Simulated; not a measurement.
# AuCrSe2, HSE06: a self-consistent calculation at fixed positions

Program: an electronic-structure code (development build), plane waves with its own PAW datasets. The cell is a known structure type with other elements put in, then strained and with its atoms displaced. It was generated, and needn't be a real material.

## Input

Lengths are in Å, energies in eV and positions fractional. Keys for the starting density, mixing and convergence are left out.

```yaml
crystal:
  lattice:
    - [1.819262, 3.067229, 0.002211]
    - [-1.726558, 3.013706, 0.003811]
    - [-1.760747, 0.993868, 7.17918]
  atoms:
    - { symbol: Au, position: [0.807087, 0.312372, 0.502065], spin: 0.0 }
    - { symbol: Cr, position: [0.307416, 0.33406, 0.012025], spin: 3.0 }
    - { symbol: Se, position: [0.93617, 0.159565, 0.8308], spin: 0.0 }
    - { symbol: Se, position: [0.751967, 0.511454, 0.196239], spin: 0.0 }
kpoints:
  mp_grid: { grid: [4, 4, 2], shift: [0, 0, 0] }
magnetization:
  spin_polarized: true
scf:
  occupations: { method: fermi_dirac }
hamiltonian:
  pseudopotentials: { kind: paw }
  xc: hse06
basis:
  ecutwfc: 420
```

## Result

The hybrid ran on the mesh above. Its free energy and density were then corrected to a 6×6×3 mesh, by adding the change that a PBE run showed between the two meshes.

- Free energy: -27471.3400 eV per cell, -6867.8350 eV per atom (its zero depends on the PAW datasets)
- Valence electrons: 65
- k-points at the start of the run: 20
- Spin: collinear
- Total spin moment of the cell: about 3.0 μB

Electrons near each atom are the smooth valence density's integral over a sphere (radii in Å: Au 1.40, Cr 1.40, Se 1.40). The spheres may overlap, only waves up to 11 Å⁻¹ are summed, and the values aren't ionic charges. The spin moments are the program's own, from other spheres that don't overlap.

| Atom | Electrons | Spin moment, μB |
|---|---|---|
| Au 1 | 18.07 | -0.01 |
| Cr 2 | 13.69 | 2.69 |
| Se 3 | 15.45 | -0.05 |
| Se 4 | 15.62 | -0.05 |

Long-wave Fourier components of the smooth valence density, as its integral over the cell times exp(-iG·r), in electrons:

| h k l | d, Å | Re | Im |
|---|---|---|---|
| 0 0 1 | 7.177 | 7.58 | -1.78 |
| 0 0 2 | 3.589 | 7.94 | 0.82 |
| 1 0 0 | 3.072 | 11.2 | 17.7 |
| 1 1 0 | 3.009 | 10.7 | -17.8 |
| 0 1 1 | 2.994 | 7.29 | 14.2 |
| 1 0 -1 | 2.982 | -8.22 | -22.9 |
| 1 1 1 | 2.927 | -14.3 | 17.6 |
| 0 1 0 | 2.909 | -13.9 | -26.7 |
| 1 0 1 | 2.689 | 3.19 | -4.40 |
| 1 1 -1 | 2.644 | -5.37 | -0.83 |
| 0 1 2 | 2.638 | 2.95 | -1.46 |
| 1 0 -2 | 2.518 | -6.03 | -15.7 |
| 1 1 2 | 2.486 | -2.07 | 17.6 |
| 0 1 -1 | 2.472 | -8.23 | -15.4 |

This state isn't known to be the ground state.
